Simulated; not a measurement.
# N12Al2Sb2, r2SCAN: a self-consistent calculation at fixed positions

Program: an electronic-structure code (development build), plane waves with its own PAW datasets. The cell is a known structure type with other elements put in, then strained and with its atoms displaced. It was generated, and needn't be a real material.

## Input

Lengths are in Å, energies in eV and positions fractional. Keys for the starting density, mixing and convergence are left out.

```yaml
crystal:
  lattice:
    - [3.132826, 4.500817, 4.416631]
    - [2.914721, -4.306356, 4.374505]
    - [2.516625, 0.038764, -4.537984]
  atoms:
    - { symbol: "N", position: [0.45844, 0.797887, 0.946836] }
    - { symbol: "N", position: [0.233146, 0.588384, 0.079041] }
    - { symbol: "N", position: [0.552902, 0.180949, 0.064928] }
    - { symbol: "N", position: [0.766225, 0.453527, 0.945649] }
    - { symbol: Al, position: [0.203294, 0.224563, 0.30757] }
    - { symbol: Al, position: [0.769061, 0.779928, 0.628749] }
    - { symbol: Sb, position: [0.191164, 0.79098, 0.981433] }
    - { symbol: Sb, position: [0.796754, 0.206925, 0.017263] }
    - { symbol: "N", position: [0.261006, 0.952603, 0.493047] }
    - { symbol: "N", position: [0.045963, 0.752377, 0.594777] }
    - { symbol: "N", position: [0.719337, 0.020791, 0.530659] }
    - { symbol: "N", position: [0.953092, 0.310544, 0.424432] }
    - { symbol: "N", position: [0.349648, 0.373436, 0.574422] }
    - { symbol: "N", position: [0.604771, 0.616562, 0.447618] }
    - { symbol: "N", position: [0.134412, 0.165631, 0.9566] }
    - { symbol: "N", position: [0.883696, 0.8416, 0.064535] }
kpoints:
  mp_grid: { grid: [3, 3, 4], shift: [0.5, 0.5, 0.0] }
magnetization:
  spin_polarized: false
scf:
  occupations: { method: fermi_dirac }
  lower_state_search: "off"
hamiltonian:
  pseudopotentials: { kind: paw }
  xc: r2scan
basis:
  ecutwfc: 500
```

## Result

- Free energy: -18643.1930 eV per cell, -1165.1996 eV per atom (its zero depends on the PAW datasets)
- Energy extrapolated to zero smearing: -18642.8864 eV per cell
- Valence electrons: 96
- k-points at the start of the run: 19
- Spin: not polarised

Electrons near each atom are the smooth valence density's integral over a sphere (radii in Å: N 1.02, Al 1.40, Sb 1.40). The spheres may overlap, only waves up to 11 Å⁻¹ are summed, and the values aren't ionic charges.

| Atom | Electrons |
|---|---|
| N 1 | 4.36 |
| N 2 | 4.99 |
| N 3 | 4.48 |
| N 4 | 4.55 |
| Al 5 | 4.48 |
| Al 6 | 4.01 |
| Sb 7 | 14.76 |
| Sb 8 | 14.12 |
| N 9 | 4.20 |
| N 10 | 4.69 |
| N 11 | 4.47 |
| N 12 | 4.60 |
| N 13 | 4.52 |
| N 14 | 4.50 |
| N 15 | 4.66 |
| N 16 | 4.46 |

Long-wave Fourier components of the smooth valence density, as its integral over the cell times exp(-iG·r), in electrons:

| h k l | d, Å | Re | Im |
|---|---|---|---|
| 1 0 0 | 6.630 | 9.22 | -0.64 |
| 0 1 0 | 6.320 | 7.65 | 2.02 |
| 1 1 0 | 4.772 | 22.1 | 0.68 |
| 0 0 1 | 4.643 | 21.3 | -0.02 |
| 0 1 -1 | 4.492 | 9.71 | -1.10 |
| 1 1 -1 | 4.472 | 22.2 | 0.79 |
| 1 0 -1 | 4.441 | 3.10 | 0.52 |
| 1 -1 0 | 4.399 | -15.0 | -0.24 |
| 1 0 1 | 3.380 | 7.38 | 0.27 |
| 2 0 0 | 3.315 | -18.2 | -2.79 |
| 0 1 1 | 3.274 | 0.20 | 0.68 |
| 1 -1 1 | 3.251 | -14.5 | -0.13 |
| 2 1 -1 | 3.228 | 7.27 | -0.15 |
| 1 2 -1 | 3.172 | -1.12 | -2.48 |

This state isn't known to be the ground state.
